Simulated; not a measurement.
# Pb2I6, revPBE: a self-consistent calculation at fixed positions

Program: an electronic-structure code (development build), plane waves with its own PAW datasets. The cell is a known structure type with other elements put in, then strained and with its atoms displaced. It was generated, and needn't be a real material.

## Input

Lengths are in Å, energies in eV and positions fractional. Keys for the starting density, mixing and convergence are left out.

```yaml
crystal:
  lattice:
    - [3.735876, 6.294824, -0.045207]
    - [-3.884109, 6.380407, -0.051117]
    - [0.054842, -4.276177, 6.940436]
  atoms:
    - { symbol: Pb, position: [0.178387, 0.176718, 0.484705] }
    - { symbol: Pb, position: [0.831793, 0.844034, 0.505184] }
    - { symbol: I, position: [0.44447, 0.045605, 0.238146] }
    - { symbol: I, position: [0.756033, 0.420854, 0.231763] }
    - { symbol: I, position: [0.05975, 0.726501, 0.246316] }
    - { symbol: I, position: [0.568003, 0.944691, 0.773296] }
    - { symbol: I, position: [0.253594, 0.581985, 0.755458] }
    - { symbol: I, position: [0.924879, 0.289529, 0.773351] }
kpoints:
  mp_grid: { grid: [3, 3, 3], shift: [0.0, 0.0, 0.5] }
magnetization:
  spin_polarized: false
scf:
  occupations: { method: gaussian, width: 0.0378 }
  lower_state_search: "off"
hamiltonian:
  pseudopotentials: { kind: paw }
  xc: revpbe
basis:
  ecutwfc: 420
```

## Result

- Free energy: -68953.1734 eV per cell, -8619.1467 eV per atom (its zero depends on the PAW datasets)
- Energy extrapolated to zero smearing: -68953.1694 eV per cell
- Valence electrons: 130
- k-points at the start of the run: 14
- Spin: not polarised

Electrons near each atom are the smooth valence density's integral over a sphere (radii in Å: Pb 1.40, I 1.40). The spheres may overlap, only waves up to 11 Å⁻¹ are summed, and the values aren't ionic charges.

| Atom | Electrons |
|---|---|
| Pb 1 | 11.89 |
| Pb 2 | 11.91 |
| I 3 | 15.10 |
| I 4 | 15.07 |
| I 5 | 15.08 |
| I 6 | 15.05 |
| I 7 | 15.08 |
| I 8 | 15.03 |

Long-wave Fourier components of the smooth valence density, as its integral over the cell times exp(-iG·r), in electrons:

| h k l | d, Å | Re | Im |
|---|---|---|---|
| 0 0 1 | 6.908 | -15.9 | -0.89 |
| 0 1 0 | 6.269 | 8.02 | 0.60 |
| 1 0 0 | 6.160 | 10.5 | 2.04 |
| 1 1 -1 | 6.085 | 11.0 | -5.53 |
| 0 1 -1 | 5.587 | -14.5 | 0.81 |
| 1 0 -1 | 5.501 | -15.7 | 4.10 |
| 1 1 0 | 5.370 | -20.0 | 0.82 |
| 0 1 1 | 4.057 | -5.45 | -2.73 |
| 1 1 -2 | 4.040 | -5.21 | 3.33 |
| 1 0 1 | 4.030 | -5.03 | 1.28 |
| 1 -1 0 | 3.809 | -25.9 | 0.76 |
| 1 2 -1 | 3.731 | -7.53 | -2.64 |
| 2 1 -1 | 3.659 | -17.5 | -3.56 |
| 0 1 -2 | 3.524 | 8.93 | -4.75 |

This state isn't known to be the ground state.
